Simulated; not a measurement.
# HoK7F8, PBE: a self-consistent calculation at fixed positions

Program: an electronic-structure code (development build), plane waves with its own PAW datasets. The cell is a crystal's, with a point defect. It was generated, and needn't be a real material.

## Input

Lengths are in Å, energies in eV and positions fractional. Keys for the starting density, mixing and convergence are left out.

```yaml
crystal:
  lattice:
    - [0.0, 5.36938948, 5.36938948]
    - [5.36938948, 0.0, 5.36938948]
    - [5.36938948, 5.36938948, 0.0]
  atoms:
    - { symbol: Ho, position: [0.0, 0.0, 0.0] }
    - { symbol: K, position: [0.0, 0.0, 0.5] }
    - { symbol: K, position: [0.0, 0.5, 0.0] }
    - { symbol: K, position: [0.0, 0.5, 0.5] }
    - { symbol: K, position: [0.5, 0.0, 0.0] }
    - { symbol: K, position: [0.5, 0.0, 0.5] }
    - { symbol: K, position: [0.5, 0.5, 0.0] }
    - { symbol: K, position: [0.5, 0.5, 0.5] }
    - { symbol: F, position: [0.25, 0.25, 0.25] }
    - { symbol: F, position: [0.25, 0.25, 0.75] }
    - { symbol: F, position: [0.25, 0.75, 0.25] }
    - { symbol: F, position: [0.25, 0.75, 0.75] }
    - { symbol: F, position: [0.75, 0.25, 0.25] }
    - { symbol: F, position: [0.75, 0.25, 0.75] }
    - { symbol: F, position: [0.75, 0.75, 0.25] }
    - { symbol: F, position: [0.75, 0.75, 0.75] }
kpoints:
  mp_grid: { grid: [3, 3, 3], shift: [0.0, 0.0, 0.0] }
magnetization:
  spin_polarized: true
  initial_magnetization: 4.0
scf:
  occupations: { method: fermi_dirac, width: 0.0172 }
hamiltonian:
  pseudopotentials: { kind: paw }
  xc: pbe
basis:
  ecutwfc: 420
total_charge: 2
```

## Result

- Free energy: -28582.6752 eV per cell, -1786.4172 eV per atom (its zero depends on the PAW datasets)
- Energy extrapolated to zero smearing: -28582.6676 eV per cell
- Valence electrons: 138
- k-points at the start of the run: 14 (the crystal's symmetry wasn't imposed)
- Spin: collinear
- Total spin moment of the cell: about 4.0 μB

Electrons near each atom are the smooth valence density's integral over a sphere (radii in Å: Ho 1.40, K 1.40, F 0.96). The spheres may overlap, only waves up to 11 Å⁻¹ are summed, and the values aren't ionic charges. The spin moments are the program's own, from other spheres that don't overlap.

| Atom | Electrons | Spin moment, μB |
|---|---|---|
| Ho 1 | 18.34 | 3.75 |
| K 2 | 7.85 | 0.00 |
| K 3 | 7.85 | 0.00 |
| K 4 | 7.85 | 0.00 |
| K 5 | 7.85 | 0.00 |
| K 6 | 7.85 | 0.00 |
| K 7 | 7.85 | 0.00 |
| K 8 | 7.83 | 0.00 |
| F 9 | 6.64 | 0.08 |
| F 10 | 6.65 | 0.01 |
| F 11 | 6.65 | 0.01 |
| F 12 | 6.65 | 0.01 |
| F 13 | 6.65 | 0.01 |
| F 14 | 6.65 | 0.01 |
| F 15 | 6.65 | 0.01 |
| F 16 | 6.64 | 0.08 |

Long-wave Fourier components of the smooth valence density, as its integral over the cell times exp(-iG·r), in electrons:

| h k l | d, Å | Re | Im |
|---|---|---|---|
| 0 0 1 | 6.200 | 10.4 | 0.00 |
| 0 1 0 | 6.200 | 10.4 | 0.00 |
| 1 0 0 | 6.200 | 10.4 | 0.00 |
| 1 1 1 | 6.200 | 10.4 | 0.00 |
| 0 1 1 | 5.369 | 9.96 | 0.00 |
| 1 0 1 | 5.369 | 9.96 | 0.00 |
| 1 1 0 | 5.369 | 9.96 | 0.00 |
| 0 1 -1 | 3.797 | 9.19 | 0.00 |
| 1 0 -1 | 3.797 | 9.19 | 0.00 |
| 1 1 2 | 3.797 | 9.19 | 0.00 |
| 1 2 1 | 3.797 | 9.19 | 0.00 |
| 1 -1 0 | 3.797 | 9.19 | 0.00 |
| 2 1 1 | 3.797 | 9.19 | 0.00 |
| 0 1 2 | 3.238 | 8.63 | 0.00 |

This state isn't known to be the ground state. An open f shell has many self-consistent states, and a run often ends in a higher one.
